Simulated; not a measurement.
# Ag4O4Rb4, a composed functional: a self-consistent calculation at fixed positions

Program: an electronic-structure code (development build), plane waves with its own PAW datasets. The cell matches entry 1509490 of the Crystallography Open Database, at 1.044 times its volume per atom.

## Input

Lengths are in Å, energies in eV and positions fractional. Keys for the starting density, mixing and convergence are left out.

```yaml
crystal:
  lattice:
    - [0.0, 0.0, 5.752025]
    - [5.085014, -5.085014, 2.876013]
    - [5.085014, 5.085014, -2.876013]
  atoms:
    - { symbol: Ag, position: [0.1457, 0.0, 0.2914] }
    - { symbol: Ag, position: [0.1457, 0.7086, 0.0] }
    - { symbol: Ag, position: [0.8543, 0.0, 0.7086] }
    - { symbol: Ag, position: [0.8543, 0.2914, 0.0] }
    - { symbol: O, position: [0.0, 0.2893, 0.2893] }
    - { symbol: O, position: [0.2893, 0.7107, 0.2893] }
    - { symbol: O, position: [0.0, 0.7107, 0.7107] }
    - { symbol: O, position: [0.7107, 0.2893, 0.7107] }
    - { symbol: Rb, position: [0.1837, 0.3163, 0.6837] }
    - { symbol: Rb, position: [0.5, 0.3163, 0.3163] }
    - { symbol: Rb, position: [0.8163, 0.6837, 0.3163] }
    - { symbol: Rb, position: [0.5, 0.6837, 0.6837] }
kpoints:
  mp_grid: { grid: [4, 3, 3], shift: [0.5, 0.0, 0.0] }
magnetization:
  spin_polarized: false
scf:
  occupations: { method: fermi_dirac }
  lower_state_search: "off"
hamiltonian:
  pseudopotentials: { kind: paw }
  xc: { exchange: { rpw86: 0.63, pbe: 0.37 }, correlation: vwn5 }
basis:
  ecutwfc: 420
```

## Result

- Free energy: -46343.2048 eV per cell, -3861.9337 eV per atom (its zero depends on the PAW datasets)
- Energy extrapolated to zero smearing: -46343.2047 eV per cell
- Valence electrons: 136
- k-points at the start of the run: 12
- Spin: not polarised

Electrons near each atom are the smooth valence density's integral over a sphere (radii in Å: Ag 1.40, O 0.95, Rb 1.40). The spheres may overlap, only waves up to 11 Å⁻¹ are summed, and the values aren't ionic charges.

| Atom | Electrons |
|---|---|
| Ag 1 | 18.16 |
| Ag 2 | 18.16 |
| Ag 3 | 18.16 |
| Ag 4 | 18.16 |
| O 5 | 5.61 |
| O 6 | 5.61 |
| O 7 | 5.61 |
| O 8 | 5.61 |
| Rb 9 | 7.49 |
| Rb 10 | 7.49 |
| Rb 11 | 7.49 |
| Rb 12 | 7.49 |

Long-wave Fourier components of the smooth valence density, as the integral over the cell of the density times exp(-iG·r), in electrons:

| h k l | d, Å | Re | Im |
|---|---|---|---|
| 0 0 1 | 7.191 | 7.91 | 0.00 |
| 0 1 0 | 7.191 | 7.91 | 0.00 |
| 0 1 1 | 5.085 | -11.1 | 0.00 |
| 0 1 -1 | 5.085 | -11.1 | 0.00 |
| 1 0 0 | 5.007 | 40.3 | 0.00 |
| 1 0 -1 | 5.007 | 40.3 | 0.00 |
| 1 1 0 | 5.007 | 40.3 | 0.00 |
| 1 1 -1 | 5.007 | 40.3 | 0.00 |
| 0 0 2 | 3.596 | -27.7 | 0.00 |
| 0 2 0 | 3.596 | -27.7 | 0.00 |
| 1 0 1 | 3.568 | -9.11 | 0.00 |
| 1 2 0 | 3.568 | -9.11 | 0.00 |
| 1 -1 0 | 3.568 | -9.11 | 0.00 |
| 1 0 -2 | 3.568 | -9.11 | 0.00 |

This state isn't known to be the ground state.
